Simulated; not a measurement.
# Bi2Ca6H4, a composed functional: a self-consistent calculation at fixed positions

Program: an electronic-structure code (development build), plane waves with its own PAW datasets. The cell is a slab in vacuum. It was generated, and needn't be a real material.

## Input

Lengths are in Å, energies in eV and positions fractional. Keys for the starting density, mixing and convergence are left out.

```yaml
crystal:
  lattice:
    - [5.220282, 0.0, 0.0]
    - [-0.111348, -7.117413, 0.0]
    - [0.0, 0.0, 23.39180124]
  atoms:
    - { symbol: Bi, position: [0.758659, 0.332273, 0.36337518] }
    - { symbol: Bi, position: [0.247571, 0.531345, 0.55144956] }
    - { symbol: Ca, position: [0.726388, 0.750627, 0.49768773] }
    - { symbol: Ca, position: [0.267708, 0.035259, 0.43358672] }
    - { symbol: Ca, position: [0.791649, 0.542466, 0.63662482] }
    - { symbol: Ca, position: [0.264056, 0.017548, 0.57787111] }
    - { symbol: Ca, position: [0.243672, 0.536914, 0.39776692] }
    - { symbol: Ca, position: [0.745869, 0.289864, 0.51821852] }
    - { symbol: H, position: [0.02391, 0.021386, 0.50690667] }
    - { symbol: H, position: [0.510666, 0.803356, 0.41158661] }
    - { symbol: H, position: [0.00917, 0.796206, 0.40742618] }
    - { symbol: H, position: [0.518769, 0.027456, 0.50320243] }
kpoints:
  mp_grid: { grid: [4, 3, 1], shift: [0.5, 0.5, 0.0] }
magnetization:
  spin_polarized: false
scf:
  occupations: { method: fermi_dirac }
  lower_state_search: "off"
hamiltonian:
  pseudopotentials: { kind: paw }
  xc: { exchange: b88, correlation: vwn5 }
efield:
  axis: 3
  dipole_correction: true
  amplitude: -0.224
basis:
  ecutwfc: 420
```

## Result

- Free energy: -36210.1480 eV per cell, -3017.5123 eV per atom (its zero depends on the PAW datasets)
- Energy extrapolated to zero smearing: -36210.0369 eV per cell
- Valence electrons: 94
- k-points at the start of the run: 6
- Spin: not polarised

Electrons near each atom are the smooth valence density's integral over a sphere (radii in Å: Bi 1.40, Ca 1.40, H 0.66). The spheres may overlap, only waves up to 11 Å⁻¹ are summed, and the values aren't ionic charges.

| Atom | Electrons |
|---|---|
| Bi 1 | 12.91 |
| Bi 2 | 13.07 |
| Ca 3 | 8.45 |
| Ca 4 | 8.49 |
| Ca 5 | 8.38 |
| Ca 6 | 8.41 |
| Ca 7 | 8.44 |
| Ca 8 | 8.49 |
| H 9 | 0.72 |
| H 10 | 0.68 |
| H 11 | 0.67 |
| H 12 | 0.74 |

Long-wave Fourier components of the smooth valence density, as its integral over the cell times exp(-iG·r), in electrons:

| h k l | d, Å | Re | Im |
|---|---|---|---|
| 0 0 1 | 23.392 | -79.1 | -4.35 |
| 0 0 2 | 11.696 | 43.8 | 4.29 |
| 0 0 3 | 7.797 | -8.32 | 1.48 |
| 0 1 0 | 7.117 | -18.7 | -5.70 |
| 0 1 1 | 6.809 | 4.76 | 2.66 |
| 0 1 -1 | 6.809 | 21.1 | 3.15 |
| 0 1 2 | 6.080 | 9.43 | 4.57 |
| 0 1 -2 | 6.080 | -9.51 | 1.65 |
| 0 0 4 | 5.848 | -11.1 | -10.1 |
| 0 1 3 | 5.257 | -13.4 | -11.4 |
| 0 1 -3 | 5.257 | -7.55 | -3.24 |
| 1 0 0 | 5.220 | 0.28 | 0.06 |
| 1 0 1 | 5.094 | 2.75 | 4.00 |
| 1 0 -1 | 5.094 | -1.60 | 2.15 |

This state isn't known to be the ground state.
